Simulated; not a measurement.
# Mg4La2, a composed functional: a self-consistent calculation at fixed positions

Program: an electronic-structure code (development build), plane waves with its own PAW datasets. The cell is a crystal's, with a point defect. It was generated, and needn't be a real material.

## Input

Lengths are in Å, energies in eV and positions fractional. Keys for the starting density, mixing and convergence are left out.

```yaml
crystal:
  lattice:
    - [-0.165124, 4.484052, 4.567851]
    - [4.455829, -0.056229, 4.458956]
    - [4.439234, 4.358563, -0.039634]
  atoms:
    - { symbol: Mg, position: [0.626337, 0.615441, 0.61422] }
    - { symbol: La, position: [0.131144, 0.627805, 0.612676] }
    - { symbol: Mg, position: [0.657469, 0.617597, 0.087959] }
    - { symbol: Mg, position: [0.62083, 0.134466, 0.646489] }
    - { symbol: La, position: [0.025717, 0.051288, 0.013586] }
    - { symbol: Mg, position: [0.267943, 0.167503, 0.308997] }
kpoints:
  mp_grid: { grid: [4, 4, 4], shift: [0.0, 0.0, 0.0] }
magnetization:
  spin_polarized: false
scf:
  occupations: { method: fermi_dirac, width: 0.1019 }
  lower_state_search: "off"
hamiltonian:
  pseudopotentials: { kind: paw }
  xc: { exchange: r2scan, correlation: pbesol }
basis:
  ecutwfc: 500
```

## Result

- Free energy: -20261.6380 eV per cell, -3376.9397 eV per atom (its zero depends on the PAW datasets)
- Energy extrapolated to zero smearing: -20261.5432 eV per cell
- Valence electrons: 62
- k-points at the start of the run: 36
- Spin: not polarised

Electrons near each atom are the smooth valence density's integral over a sphere (radii in Å: Mg 1.40, La 1.40). The spheres may overlap, only waves up to 11 Å⁻¹ are summed, and the values aren't ionic charges.

| Atom | Electrons |
|---|---|
| Mg 1 | 8.87 |
| La 2 | 8.32 |
| Mg 3 | 8.89 |
| Mg 4 | 8.87 |
| La 5 | 8.18 |
| Mg 6 | 8.73 |

Long-wave Fourier components of the smooth valence density, as its integral over the cell times exp(-iG·r), in electrons:

| h k l | d, Å | Re | Im |
|---|---|---|---|
| 1 0 0 | 5.354 | -5.41 | 3.96 |
| 0 1 0 | 5.186 | -1.06 | 0.59 |
| 0 0 1 | 5.157 | -5.84 | 4.24 |
| 1 1 1 | 5.099 | -6.66 | -5.54 |
| 1 1 0 | 4.531 | -2.00 | -7.99 |
| 0 1 1 | 4.526 | -1.34 | -2.72 |
| 1 0 1 | 4.446 | -1.89 | 0.63 |
| 1 0 -1 | 3.255 | 15.1 | 5.80 |
| 1 -1 0 | 3.237 | 13.0 | -6.47 |
| 2 1 1 | 3.197 | 13.4 | -6.13 |
| 1 2 1 | 3.151 | 6.00 | 1.76 |
| 0 1 -1 | 3.151 | 5.63 | 4.96 |
| 1 1 2 | 3.110 | 7.22 | -10.1 |
| 1 -1 -1 | 2.784 | 12.5 | 13.2 |

This state isn't known to be the ground state.
